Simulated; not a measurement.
# SeYb2S2, PBE: a self-consistent calculation at fixed positions

Program: an electronic-structure code (development build), plane waves with its own PAW datasets. The cell is disordered. It was generated, and needn't be a real material.

## Input

Lengths are in Å, energies in eV and positions fractional. Keys for the starting density, mixing and convergence are left out.

```yaml
crystal:
  lattice:
    - [4.402754, 0.735462, -0.245524]
    - [0.345926, 5.028622, -0.059157]
    - [-0.26596, -0.550836, 4.890081]
  atoms:
    - { symbol: Se, position: [0.47744, 0.825885, 0.551699] }
    - { symbol: Yb, position: [0.436752, 0.424553, 0.091468] }
    - { symbol: Yb, position: [0.997918, 0.978654, 0.885943] }
    - { symbol: S, position: [0.928361, 0.679159, 0.346381] }
    - { symbol: S, position: [0.211188, 0.293023, 0.547321] }
kpoints:
  mp_grid: { grid: [4, 4, 4], shift: [0.5, 0.0, 0.5] }
magnetization:
  spin_polarized: true
scf:
  occupations: { method: fermi_dirac }
hamiltonian:
  pseudopotentials: { kind: paw }
  xc: pbe
basis:
  ecutwfc: 420
```

## Result

- Free energy: -34864.9148 eV per cell, -6972.9830 eV per atom (its zero depends on the PAW datasets)
- Energy extrapolated to zero smearing: -34864.8478 eV per cell
- Valence electrons: 76
- k-points at the start of the run: 32
- Spin: collinear, with every site's spin moment under 0.01 μB

Electrons near each atom are the smooth valence density's integral over a sphere (radii in Å: Se 1.40, Yb 1.40, S 1.32). The spheres may overlap, only waves up to 11 Å⁻¹ are summed, and the values aren't ionic charges.

| Atom | Electrons |
|---|---|
| Se 1 | 15.30 |
| Yb 2 | 22.19 |
| Yb 3 | 22.16 |
| S 4 | 5.55 |
| S 5 | 5.44 |

Long-wave Fourier components of the smooth valence density, as its integral over the cell times exp(-iG·r), in electrons:

| h k l | d, Å | Re | Im |
|---|---|---|---|
| 0 1 0 | 4.878 | 5.22 | 5.36 |
| 0 0 1 | 4.864 | 12.6 | 4.31 |
| 1 0 0 | 4.326 | -6.80 | -11.3 |
| 1 1 0 | 3.661 | 19.6 | 7.43 |
| 0 1 -1 | 3.633 | 2.42 | -37.3 |
| 1 0 -1 | 3.406 | 9.56 | -16.3 |
| 0 1 1 | 3.282 | -9.48 | 8.95 |
| 1 1 -1 | 3.181 | 19.0 | 16.9 |
| 1 0 1 | 3.083 | 6.61 | 12.1 |
| 1 -1 0 | 2.932 | 28.4 | 4.32 |
| 1 1 1 | 2.722 | 35.2 | 24.3 |
| 1 -1 -1 | 2.519 | 30.7 | -9.82 |
| 1 -1 1 | 2.503 | 23.1 | -9.15 |
| 0 2 0 | 2.439 | 14.2 | 22.7 |

This state isn't known to be the ground state.
